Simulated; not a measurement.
# YKS2, a composed functional: a self-consistent calculation at fixed positions

Program: an electronic-structure code (development build), plane waves with its own PAW datasets. The cell is strained, with displaced atoms. It was generated, and needn't be a real material.

## Input

Lengths are in Å, energies in eV and positions fractional. Keys for the starting density, mixing and convergence are left out.

```yaml
crystal:
  lattice:
    - [4.023706, 0.029242, -0.012916]
    - [-1.986529, 3.41567, -0.035759]
    - [-0.04031, -2.37528, 7.179336]
  atoms:
    - { symbol: "Y", position: [0.486725, 0.969262, 0.518907] }
    - { symbol: K, position: [0.981779, 0.006994, 0.004088] }
    - { symbol: S, position: [0.239399, 0.452279, 0.718865] }
    - { symbol: S, position: [0.643001, 0.502671, 0.27032] }
kpoints:
  mp_grid: { grid: [5, 6, 3], shift: [0.5, 0.5, 0.0] }
magnetization:
  spin_polarized: false
scf:
  occupations: { method: fermi_dirac }
  lower_state_search: "off"
hamiltonian:
  pseudopotentials: { kind: paw }
  xc: { exchange: pbe, correlation: pbe }
basis:
  ecutwfc: 420
```

## Result

- Free energy: -7197.5940 eV per cell, -1799.3985 eV per atom (its zero depends on the PAW datasets)
- Energy extrapolated to zero smearing: -7197.5940 eV per cell
- Valence electrons: 32
- k-points at the start of the run: 45
- Spin: not polarised

Electrons near each atom are the smooth valence density's integral over a sphere (radii in Å: Y 1.40, K 1.40, S 1.32). The spheres may overlap, only waves up to 11 Å⁻¹ are summed, and the values aren't ionic charges.

| Atom | Electrons |
|---|---|
| Y 1 | 8.84 |
| K 2 | 7.93 |
| S 3 | 5.44 |
| S 4 | 5.38 |

Long-wave Fourier components of the smooth valence density, as the integral over the cell of the density times exp(-iG·r), in electrons:

| h k l | d, Å | Re | Im |
|---|---|---|---|
| 0 0 1 | 7.149 | -3.05 | 0.78 |
| 0 0 2 | 3.575 | 5.24 | -2.21 |
| 1 0 0 | 3.437 | -2.22 | -0.57 |
| 1 -1 0 | 3.401 | 2.57 | 2.24 |
| 0 1 -1 | 3.399 | 0.01 | -1.92 |
| 1 0 -1 | 3.338 | 5.83 | 0.06 |
| 1 -1 1 | 3.290 | 5.25 | -2.17 |
| 0 1 0 | 3.243 | 5.01 | 0.02 |
| 0 1 -2 | 2.922 | 14.7 | 2.52 |
| 1 0 1 | 2.903 | 14.6 | 2.28 |
| 1 -1 -1 | 2.891 | 13.7 | 1.72 |
| 1 0 -2 | 2.732 | 2.64 | 0.09 |
| 1 -1 2 | 2.697 | -0.35 | 1.94 |
| 0 1 1 | 2.647 | 1.31 | -0.42 |

This state isn't known to be the ground state.
